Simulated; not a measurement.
# PdPtF6, PBE: a self-consistent calculation at fixed positions

Program: an electronic-structure code (development build), plane waves with its own PAW datasets. The cell is strained, with displaced atoms. It was generated, and needn't be a real material.

## Input

Lengths are in Å, energies in eV and positions fractional. Keys for the starting density, mixing and convergence are left out.

```yaml
crystal:
  lattice:
    - [4.943039, -0.001616, -0.000125]
    - [-2.472919, 4.282042, 0.000886]
    - [0.000814, -2.853252, 4.682806]
  atoms:
    - { symbol: Pd, position: [0.037007, 0.015877, 0.003256] }
    - { symbol: Pt, position: [0.490839, 0.999318, 0.509443] }
    - { symbol: F, position: [0.269671, 0.153058, 0.736785] }
    - { symbol: F, position: [0.569774, 0.863859, 0.743508] }
    - { symbol: F, position: [0.893029, 0.44942, 0.737539] }
    - { symbol: F, position: [0.722871, 0.838453, 0.260982] }
    - { symbol: F, position: [0.402042, 0.125957, 0.264938] }
    - { symbol: F, position: [0.081851, 0.535424, 0.272022] }
kpoints:
  mp_grid: { grid: [5, 5, 4], shift: [0.5, 0.0, 0.0] }
magnetization:
  spin_polarized: false
scf:
  occupations: { method: fermi_dirac }
  lower_state_search: "off"
hamiltonian:
  pseudopotentials: { kind: paw }
  xc: pbe
basis:
  ecutwfc: 420
```

## Result

- Free energy: -24337.9222 eV per cell, -3042.2403 eV per atom (its zero depends on the PAW datasets)
- Energy extrapolated to zero smearing: -24337.7920 eV per cell
- Valence electrons: 78
- k-points at the start of the run: 51
- Spin: not polarised

Electrons near each atom are the smooth valence density's integral over a sphere (radii in Å: Pd 1.40, Pt 1.40, F 0.96). The spheres may overlap, only waves up to 11 Å⁻¹ are summed, and the values aren't ionic charges.

| Atom | Electrons |
|---|---|
| Pd 1 | 17.14 |
| Pt 2 | 18.34 |
| F 3 | 6.82 |
| F 4 | 6.79 |
| F 5 | 6.74 |
| F 6 | 6.71 |
| F 7 | 6.82 |
| F 8 | 6.71 |

Long-wave Fourier components of the smooth valence density, as the integral over the cell of the density times exp(-iG·r), in electrons:

| h k l | d, Å | Re | Im |
|---|---|---|---|
| 0 0 1 | 4.683 | -2.55 | 0.55 |
| 1 -1 0 | 4.096 | -4.55 | -3.04 |
| 0 1 -1 | 4.095 | -3.57 | -1.79 |
| 1 0 0 | 4.094 | -1.83 | -4.08 |
| 0 1 0 | 3.656 | 28.3 | -1.33 |
| 1 -1 1 | 3.656 | 26.0 | -2.40 |
| 1 0 -1 | 3.655 | 25.4 | -0.16 |
| 1 -1 -1 | 2.716 | 20.6 | 0.68 |
| 1 0 1 | 2.715 | 19.0 | -2.97 |
| 0 1 -2 | 2.715 | 18.2 | 0.91 |
| 1 -2 1 | 2.472 | 5.46 | -0.45 |
| 2 -1 0 | 2.471 | 1.73 | -3.73 |
| 1 1 -1 | 2.471 | 5.87 | -3.44 |
| 0 1 1 | 2.350 | 4.53 | -0.39 |

This state isn't known to be the ground state.
